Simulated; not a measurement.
# Si2S2Hf2, PBE: a self-consistent calculation at fixed positions

Program: an electronic-structure code (development build), plane waves with its own PAW datasets. The cell matches entry 1538432 of the Crystallography Open Database, at 0.980 times its volume per atom.

## Input

Lengths are in Å, energies in eV and positions fractional. Keys for the starting density, mixing and convergence are left out.

```yaml
crystal:
  lattice:
    - [3.495788, 0.0, 0.0]
    - [0.0, 3.495788, 0.0]
    - [0.0, 0.0, 7.944972]
  atoms:
    - { symbol: Si, position: [0.0, 0.0, 0.0] }
    - { symbol: Si, position: [0.5, 0.5, 0.0] }
    - { symbol: S, position: [0.0, 0.5, 0.615] }
    - { symbol: S, position: [0.5, 0.0, 0.385] }
    - { symbol: Hf, position: [0.0, 0.5, 0.269] }
    - { symbol: Hf, position: [0.5, 0.0, 0.731] }
kpoints:
  mp_grid: { grid: [5, 5, 3], shift: [0.5, 0.5, 0.5] }
magnetization:
  spin_polarized: false
scf:
  occupations: { method: fermi_dirac }
  lower_state_search: "off"
hamiltonian:
  pseudopotentials: { kind: paw }
  xc: pbe
basis:
  ecutwfc: 420
```

## Result

- Free energy: -34525.2277 eV per cell, -5754.2046 eV per atom (its zero depends on the PAW datasets)
- Energy extrapolated to zero smearing: -34525.2021 eV per cell
- Valence electrons: 72
- k-points at the start of the run: 12
- Spin: not polarised

Electrons near each atom are the smooth valence density's integral over a sphere (radii in Å: Si 1.40, S 1.32, Hf 1.40). The spheres may overlap, only waves up to 11 Å⁻¹ are summed, and the values aren't ionic charges.

| Atom | Electrons |
|---|---|
| Si 1 | 3.76 |
| Si 2 | 3.76 |
| S 3 | 5.54 |
| S 4 | 5.54 |
| Hf 5 | 24.11 |
| Hf 6 | 24.11 |

Long-wave Fourier components of the smooth valence density, as its integral over the cell times exp(-iG·r), in electrons:

| h k l | d, Å | Re | Im |
|---|---|---|---|
| 0 0 1 | 7.945 | -7.02 | 0.00 |
| 0 0 2 | 3.973 | -34.5 | 0.00 |
| 0 1 1 | 3.200 | 0.00 | 32.1 |
| 0 1 -1 | 3.200 | 0.00 | -32.1 |
| 1 0 1 | 3.200 | 0.00 | -32.1 |
| 1 0 -1 | 3.200 | 0.00 | 32.1 |
| 0 0 3 | 2.648 | 14.7 | 0.00 |
| 0 1 2 | 2.624 | 0.00 | -3.34 |
| 0 1 -2 | 2.624 | 0.00 | 3.34 |
| 1 0 2 | 2.624 | 0.00 | 3.34 |
| 1 0 -2 | 2.624 | 0.00 | -3.34 |
| 1 1 0 | 2.472 | -32.5 | 0.00 |
| 1 -1 0 | 2.472 | -32.5 | 0.00 |
| 1 1 1 | 2.360 | 6.57 | 0.00 |

This state isn't known to be the ground state.
